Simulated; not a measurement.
# Rb2Cl6Pb, PBE: a self-consistent calculation at fixed positions

Program: an electronic-structure code (development build), plane waves with its own PAW datasets. The cell is a slab in vacuum. It was generated, and needn't be a real material.

## Input

Lengths are in Å, energies in eV and positions fractional. Keys for the starting density, mixing and convergence are left out.

```yaml
crystal:
  lattice:
    - [7.326906, 0.0, 0.0]
    - [3.676553, -6.185426, 0.0]
    - [0.0, 0.0, 13.806409]
  atoms:
    - { symbol: Rb, position: [0.281411, 0.318258, 0.060508] }
    - { symbol: Rb, position: [0.940443, 0.965814, 0.254658] }
    - { symbol: Cl, position: [0.804896, 0.298793, 0.048051] }
    - { symbol: Cl, position: [0.494069, 0.415924, 0.253458] }
    - { symbol: Cl, position: [0.421417, 0.998532, 0.277286] }
    - { symbol: Cl, position: [0.790743, 0.796823, 0.034835] }
    - { symbol: Cl, position: [0.263591, 0.806577, 0.034475] }
    - { symbol: Cl, position: [0.963491, 0.435026, 0.265723] }
    - { symbol: Pb, position: [0.290383, 0.258228, 0.36837] }
kpoints:
  mp_grid: { grid: [3, 3, 1], shift: [0.5, 0.0, 0.0] }
magnetization:
  spin_polarized: false
scf:
  occupations: { method: fermi_dirac, width: 0.1064 }
  lower_state_search: "off"
hamiltonian:
  pseudopotentials: { kind: paw }
  xc: pbe
basis:
  ecutwfc: 420
```

## Result

- Free energy: -24924.3903 eV per cell, -2769.3767 eV per atom (its zero depends on the PAW datasets)
- Energy extrapolated to zero smearing: -24924.2115 eV per cell
- Valence electrons: 74
- k-points at the start of the run: 5
- Spin: not polarised

Electrons near each atom are the smooth valence density's integral over a sphere (radii in Å: Rb 1.40, Cl 1.28, Pb 1.40). The spheres may overlap, only waves up to 11 Å⁻¹ are summed, and the values aren't ionic charges.

| Atom | Electrons |
|---|---|
| Rb 1 | 7.43 |
| Rb 2 | 7.43 |
| Cl 3 | 5.95 |
| Cl 4 | 6.16 |
| Cl 5 | 6.55 |
| Cl 6 | 5.98 |
| Cl 7 | 5.97 |
| Cl 8 | 6.21 |
| Pb 9 | 12.38 |

Long-wave Fourier components of the smooth valence density, as its integral over the cell times exp(-iG·r), in electrons:

| h k l | d, Å | Re | Im |
|---|---|---|---|
| 0 0 1 | 13.806 | 16.6 | -46.8 |
| 0 0 2 | 6.903 | -4.91 | 2.11 |
| 1 1 0 | 6.310 | -10.9 | 5.31 |
| 1 0 0 | 6.298 | -0.15 | -11.8 |
| 0 1 0 | 6.185 | 0.42 | -16.2 |
| 1 1 1 | 5.739 | 11.8 | 6.87 |
| 1 1 -1 | 5.739 | 4.20 | -8.42 |
| 1 0 1 | 5.730 | -4.23 | 7.27 |
| 1 0 -1 | 5.730 | 11.9 | 5.88 |
| 0 1 1 | 5.645 | -14.3 | 7.03 |
| 0 1 -1 | 5.645 | 13.0 | 8.29 |
| 1 1 2 | 4.657 | -1.20 | -11.3 |
| 1 1 -2 | 4.657 | 0.71 | 10.2 |
| 1 0 2 | 4.653 | 9.45 | -4.19 |

This state isn't known to be the ground state.
